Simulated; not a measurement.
# N4Ce2Sr2, PBE +U: a self-consistent calculation at fixed positions

Program: an electronic-structure code (development build), plane waves with its own PAW datasets. The cell is strained, with displaced atoms. It was generated, and needn't be a real material.

## Input

Lengths are in Å, energies in eV and positions fractional. Keys for the starting density, mixing and convergence are left out.

```yaml
crystal:
  lattice:
    - [5.539334, 3.179222, 0.054964]
    - [-1.795923, 3.091715, -0.021416]
    - [-1.758065, 1.011555, 6.01656]
  atoms:
    - { symbol: "N", position: [0.131041, 0.573799, 0.742627] }
    - { symbol: "N", position: [0.606712, 0.123735, 0.758562] }
    - { symbol: "N", position: [0.39927, 0.812262, 0.258542] }
    - { symbol: "N", position: [0.87844, 0.403567, 0.271307] }
    - { symbol: Ce, position: [0.191174, 0.288702, 0.484573], spin: 1.0 }
    - { symbol: Ce, position: [0.783475, 0.706267, 0.521419], spin: 1.0 }
    - { symbol: Sr, position: [0.023072, 0.99088, 0.956614] }
    - { symbol: Sr, position: [0.524424, 0.575961, 0.960938] }
kpoints:
  mp_grid: { grid: [3, 5, 3], shift: [0.0, 0.0, 0.0] }
magnetization:
  spin_polarized: true
scf:
  occupations: { method: fermi_dirac }
hamiltonian:
  pseudopotentials: { kind: paw }
  xc: pbe
  hubbard:
    projectors: all-electron-ortho-atomic
    sites: [{ species: Ce, l: f, u_eff: 6.1 }]
basis:
  ecutwfc: 420
```

## Result

- Free energy: -21776.5059 eV per cell, -2722.0632 eV per atom (its zero depends on the PAW datasets)
- Energy extrapolated to zero smearing: -21776.4269 eV per cell
- Valence electrons: 64
- k-points at the start of the run: 23
- Spin: collinear
- Total spin moment of the cell: about 0.1 μB

Electrons near each atom are the smooth valence density's integral over a sphere (radii in Å: N 1.02, Ce 1.40, Sr 1.40). The spheres may overlap, only waves up to 11 Å⁻¹ are summed, and the values aren't ionic charges. The spin moments are the program's own, from other spheres that don't overlap.

| Atom | Electrons | Spin moment, μB |
|---|---|---|
| N 1 | 4.93 | -0.14 |
| N 2 | 4.74 | -0.43 |
| N 3 | 4.55 | -0.71 |
| N 4 | 4.82 | -0.21 |
| Ce 5 | 9.59 | 0.71 |
| Ce 6 | 9.51 | 0.88 |
| Sr 7 | 8.28 | -0.01 |
| Sr 8 | 8.39 | -0.04 |

Long-wave Fourier components of the smooth valence density, as its integral over the cell times exp(-iG·r), in electrons:

| h k l | d, Å | Re | Im |
|---|---|---|---|
| 1 0 0 | 6.308 | 4.40 | 0.46 |
| 0 0 1 | 6.035 | -3.70 | 4.46 |
| 1 0 -1 | 4.750 | -4.38 | -0.28 |
| 1 0 1 | 4.054 | -5.09 | -0.20 |
| 0 1 0 | 3.439 | -4.86 | 3.13 |
| 0 1 1 | 3.417 | 4.45 | 3.81 |
| 2 0 0 | 3.154 | 3.16 | -4.41 |
| 1 -1 -1 | 3.071 | 0.70 | -2.21 |
| 1 1 0 | 3.069 | -2.17 | -4.03 |
| 0 0 2 | 3.018 | 3.32 | 5.65 |
| 2 0 -1 | 2.995 | 2.31 | -3.55 |
| 1 -1 0 | 2.972 | 3.52 | 3.14 |
| 1 1 1 | 2.942 | 4.25 | -1.06 |
| 1 0 -2 | 2.906 | 1.85 | 0.19 |

This state isn't known to be the ground state. An open f shell has many self-consistent states, and a run often ends in a higher one.
